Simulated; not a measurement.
# O3CoSr, PBE with spin-orbit coupling: a self-consistent calculation at fixed positions

Program: an electronic-structure code (development build), plane waves with its own PAW datasets. The cell is a known structure type with other elements put in, at an estimated volume. It was generated, and needn't be a real material.

## Input

Lengths are in Å, energies in eV and positions fractional. Keys for the starting density, mixing and convergence are left out.

```yaml
crystal:
  lattice:
    - [3.778386, 0.0, 0.0]
    - [0.0, 3.778386, 0.0]
    - [0.0, 0.0, 3.778386]
  atoms:
    - { symbol: O, position: [0.5, 0.0, 0.0] }
    - { symbol: O, position: [0.0, 0.5, 0.0] }
    - { symbol: O, position: [0.0, 0.0, 0.5] }
    - { symbol: Co, position: [0.0, 0.0, 0.0], spin: 3, spin_axis: [0.0, 0.0, 1.0] }
    - { symbol: Sr, position: [0.5, 0.5, 0.5] }
kpoints:
  mp_grid: { grid: [5, 5, 5], shift: [0.0, 0.0, 0.0] }
magnetization:
  noncollinear: true
  spin_orbit: true
scf:
  occupations: { method: fermi_dirac }
hamiltonian:
  pseudopotentials: { kind: paw_fr }
  xc: pbe
basis:
  ecutwfc: 420
```

## Result

- Free energy: -10374.6517 eV per cell, -2074.9303 eV per atom (its zero depends on the PAW datasets)
- Energy extrapolated to zero smearing: -10374.6035 eV per cell
- Valence electrons: 45
- k-points at the start of the run: 18
- Spin: spinor wavefunctions
- Total spin moment of the cell: about (0.0, 0.0, 2.1) μB

Electrons near each atom are the smooth valence density's integral over a sphere (radii in Å: O 0.95, Co 1.39, Sr 1.40). The spheres may overlap, only waves up to 11 Å⁻¹ are summed, and the values aren't ionic charges. The spin moments are the program's own, under a smooth weight round each atom that overlaps its neighbours', so an atom can show some of a neighbour's spin and they needn't add up to the total.

| Atom | Electrons | Spin moment (x, y, z), μB |
|---|---|---|
| O 1 | 5.67 | 0.00, 0.00, 0.30 |
| O 2 | 5.67 | 0.00, 0.00, 0.30 |
| O 3 | 5.67 | 0.00, 0.00, 0.30 |
| Co 4 | 17.93 | 0.00, 0.00, 1.57 |
| Sr 5 | 8.12 | 0.00, 0.00, 0.02 |

Long-wave Fourier components of the smooth valence density, as its integral over the cell times exp(-iG·r), in electrons:

| h k l | d, Å | Re | Im |
|---|---|---|---|
| 0 0 1 | 3.778 | 12.7 | 0.00 |
| 0 1 0 | 3.778 | 12.7 | 0.00 |
| 1 0 0 | 3.778 | 12.7 | 0.00 |
| 0 1 1 | 2.672 | 11.5 | 0.00 |
| 0 1 -1 | 2.672 | 11.5 | 0.00 |
| 1 0 1 | 2.672 | 11.5 | 0.00 |
| 1 0 -1 | 2.672 | 11.5 | 0.00 |
| 1 1 0 | 2.672 | 11.5 | 0.00 |
| 1 -1 0 | 2.672 | 11.5 | 0.00 |
| 1 1 1 | 2.182 | -2.75 | 0.00 |
| 1 1 -1 | 2.182 | -2.75 | 0.00 |
| 1 -1 1 | 2.182 | -2.75 | 0.00 |
| 1 -1 -1 | 2.182 | -2.75 | 0.00 |
| 0 0 2 | 1.889 | 19.3 | 0.00 |

This state isn't known to be the ground state.
